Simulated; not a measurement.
# Eu2F4, PBE: a self-consistent calculation at fixed positions

Program: an electronic-structure code (development build), plane waves with its own PAW datasets. The cell is a known structure type with other elements put in, at an estimated volume. It was generated, and needn't be a real material.

## Input

Lengths are in Å, energies in eV and positions fractional. Keys for the starting density, mixing and convergence are left out.

```yaml
crystal:
  lattice:
    - [2.9271781, 2.9271781, 0.0]
    - [-2.9271781, 2.9271781, 0.0]
    - [0.0, 0.0, 5.8543562]
  atoms:
    - { symbol: Eu, position: [0.0, 0.0, 0.0], spin: 7.0 }
    - { symbol: Eu, position: [0.5, 0.5, 0.5], spin: 7.0 }
    - { symbol: F, position: [0.5, 0.0, 0.25] }
    - { symbol: F, position: [0.0, 0.5, 0.75] }
    - { symbol: F, position: [0.5, 0.0, 0.75] }
    - { symbol: F, position: [0.0, 0.5, 0.25] }
kpoints:
  mp_grid: { grid: [4, 4, 3], shift: [0.5, 0.5, 0.0] }
magnetization:
  spin_polarized: true
scf:
  occupations: { method: fermi_dirac, width: 0.0206 }
hamiltonian:
  pseudopotentials: { kind: paw }
  xc: pbe
basis:
  ecutwfc: 420
```

## Result

- Free energy: -20777.8915 eV per cell, -3462.9819 eV per atom (its zero depends on the PAW datasets)
- Energy extrapolated to zero smearing: -20777.8914 eV per cell
- Valence electrons: 62
- k-points at the start of the run: 6
- Spin: collinear
- Total spin moment of the cell: about 14.0 μB

Electrons near each atom are the smooth valence density's integral over a sphere (radii in Å: Eu 1.40, F 0.96). The spheres may overlap, only waves up to 11 Å⁻¹ are summed, and the values aren't ionic charges. The spin moments are the program's own, from other spheres that don't overlap.

| Atom | Electrons | Spin moment, μB |
|---|---|---|
| Eu 1 | 14.85 | 6.75 |
| Eu 2 | 14.85 | 6.75 |
| F 3 | 6.72 | 0.00 |
| F 4 | 6.72 | 0.00 |
| F 5 | 6.72 | 0.00 |
| F 6 | 6.72 | 0.00 |

Long-wave Fourier components of the smooth valence density, as its integral over the cell times exp(-iG·r), in electrons:

| h k l | d, Å | Re | Im |
|---|---|---|---|
| 0 1 1 | 3.380 | 21.7 | 0.00 |
| 0 1 -1 | 3.380 | 21.7 | 0.00 |
| 1 0 1 | 3.380 | 21.7 | 0.00 |
| 1 0 -1 | 3.380 | 21.7 | 0.00 |
| 0 0 2 | 2.927 | -2.59 | 0.00 |
| 1 1 0 | 2.927 | -2.59 | 0.00 |
| 1 -1 0 | 2.927 | -2.59 | 0.00 |
| 0 2 0 | 2.070 | 29.5 | 0.00 |
| 1 1 2 | 2.070 | 29.5 | 0.00 |
| 1 1 -2 | 2.070 | 29.5 | 0.00 |
| 1 -1 2 | 2.070 | 29.5 | 0.00 |
| 1 -1 -2 | 2.070 | 29.5 | 0.00 |
| 2 0 0 | 2.070 | 29.5 | 0.00 |
| 0 1 3 | 1.765 | 9.73 | 0.00 |

This state isn't known to be the ground state.
